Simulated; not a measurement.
# Ce2H2Ge2Co2, PBE: a self-consistent calculation at fixed positions

Program: an electronic-structure code (development build), plane waves with its own PAW datasets. The cell is strained, with displaced atoms. It was generated, and needn't be a real material.

## Input

Lengths are in Å, energies in eV and positions fractional. Keys for the starting density, mixing and convergence are left out.

```yaml
crystal:
  lattice:
    - [4.152347, -0.057176, 0.104346]
    - [-0.057176, 4.005915, -0.026224]
    - [0.199782, -0.05021, 7.613128]
  atoms:
    - { symbol: Ce, position: [0.277778, 0.251943, 0.667044] }
    - { symbol: Ce, position: [0.741331, 0.749234, 0.329348] }
    - { symbol: H, position: [0.259969, 0.719135, 0.503752] }
    - { symbol: H, position: [0.737503, 0.247058, 0.500285] }
    - { symbol: Ge, position: [0.25156, 0.254485, 0.172267] }
    - { symbol: Ge, position: [0.748236, 0.753782, 0.840155] }
    - { symbol: Co, position: [0.749233, 0.247419, 0.993951] }
    - { symbol: Co, position: [0.238507, 0.766828, 0.00156] }
kpoints:
  mp_grid: { grid: [4, 5, 3], shift: [0.5, 0.0, 0.0] }
magnetization:
  spin_polarized: false
scf:
  occupations: { method: fermi_dirac }
  lower_state_search: "off"
hamiltonian:
  pseudopotentials: { kind: paw }
  xc: pbe
basis:
  ecutwfc: 420
```

## Result

- Free energy: -32029.8284 eV per cell, -4003.7286 eV per atom (its zero depends on the PAW datasets)
- Energy extrapolated to zero smearing: -32029.6031 eV per cell
- Valence electrons: 88
- k-points at the start of the run: 30
- Spin: not polarised

Electrons near each atom are the smooth valence density's integral over a sphere (radii in Å: Ce 1.40, H 0.66, Ge 1.40, Co 1.39). The spheres may overlap, only waves up to 11 Å⁻¹ are summed, and the values aren't ionic charges.

| Atom | Electrons |
|---|---|
| Ce 1 | 9.34 |
| Ce 2 | 9.34 |
| H 3 | 0.66 |
| H 4 | 0.67 |
| Ge 5 | 13.19 |
| Ge 6 | 13.25 |
| Co 7 | 16.81 |
| Co 8 | 16.77 |

Long-wave Fourier components of the smooth valence density, as its integral over the cell times exp(-iG·r), in electrons:

| h k l | d, Å | Re | Im |
|---|---|---|---|
| 0 0 1 | 7.605 | 33.7 | -0.14 |
| 1 0 0 | 4.147 | -1.01 | 0.14 |
| 0 1 0 | 4.005 | 1.42 | -0.09 |
| 0 0 2 | 3.803 | 12.0 | 1.44 |
| 1 0 1 | 3.722 | -6.93 | 0.16 |
| 1 0 -1 | 3.565 | 10.4 | 1.46 |
| 0 1 -1 | 3.561 | 9.28 | 0.35 |
| 0 1 1 | 3.526 | -5.59 | 1.21 |
| 1 -1 0 | 2.921 | 1.51 | -1.91 |
| 1 0 2 | 2.877 | -23.3 | 1.50 |
| 1 1 0 | 2.842 | -0.95 | 1.02 |
| 0 1 -2 | 2.774 | 22.9 | 0.62 |
| 1 -1 1 | 2.769 | -16.6 | -2.49 |
| 0 1 2 | 2.741 | -19.7 | 1.48 |

This state isn't known to be the ground state.
